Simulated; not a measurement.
# Ga2La, a composed functional: a self-consistent calculation at fixed positions

Program: an electronic-structure code (development build), plane waves with its own PAW datasets. The cell matches entry 1523111 of the Crystallography Open Database, at 1.039 times its volume per atom.

## Input

Lengths are in Å, energies in eV and positions fractional. Keys for the starting density, mixing and convergence are left out.

```yaml
crystal:
  lattice:
    - [4.367957, 0.0, 0.0]
    - [-2.183978, 3.782764, 0.0]
    - [0.0, 0.0, 4.471257]
  atoms:
    - { symbol: Ga, position: [0.3333, 0.6667, 0.5] }
    - { symbol: Ga, position: [0.6666, 0.3333, 0.5] }
    - { symbol: La, position: [0.0, 0.0, 0.0] }
kpoints:
  mp_grid: { grid: [5, 5, 4], shift: [0.0, 0.0, 0.0] }
magnetization:
  spin_polarized: false
scf:
  occupations: { method: fermi_dirac }
  lower_state_search: "off"
hamiltonian:
  pseudopotentials: { kind: paw }
  xc: { exchange: b88, correlation: vwn5 }
basis:
  ecutwfc: 420
```

## Result

- Free energy: -13997.0068 eV per cell, -4665.6689 eV per atom (its zero depends on the PAW datasets)
- Energy extrapolated to zero smearing: -13996.9829 eV per cell
- Valence electrons: 37
- k-points at the start of the run: 27
- Spin: not polarised

Electrons near each atom are the smooth valence density's integral over a sphere (radii in Å: Ga 1.40, La 1.40). The spheres may overlap, only waves up to 11 Å⁻¹ are summed, and the values aren't ionic charges.

| Atom | Electrons |
|---|---|
| Ga 1 | 12.19 |
| Ga 2 | 12.19 |
| La 3 | 8.22 |

Long-wave Fourier components of the smooth valence density, as its integral over the cell times exp(-iG·r), in electrons:

| h k l | d, Å | Re | Im |
|---|---|---|---|
| 0 0 1 | 4.471 | -15.0 | 0.00 |
| 0 1 0 | 3.783 | -4.72 | 0.00 |
| 1 -1 0 | 3.783 | -4.72 | 0.00 |
| 1 0 0 | 3.783 | -4.72 | 0.00 |
| 0 1 1 | 2.888 | 12.7 | 0.00 |
| 0 1 -1 | 2.888 | 12.7 | 0.00 |
| 1 0 1 | 2.888 | 12.7 | 0.00 |
| 1 0 -1 | 2.888 | 12.7 | 0.00 |
| 1 -1 1 | 2.888 | 12.7 | 0.00 |
| 1 -1 -1 | 2.888 | 12.7 | 0.00 |
| 0 0 2 | 2.236 | 17.0 | 0.00 |
| 1 -2 0 | 2.184 | 16.7 | 0.00 |
| 1 1 0 | 2.184 | 16.7 | 0.00 |
| 2 -1 0 | 2.184 | 16.7 | 0.01 |

This state isn't known to be the ground state.
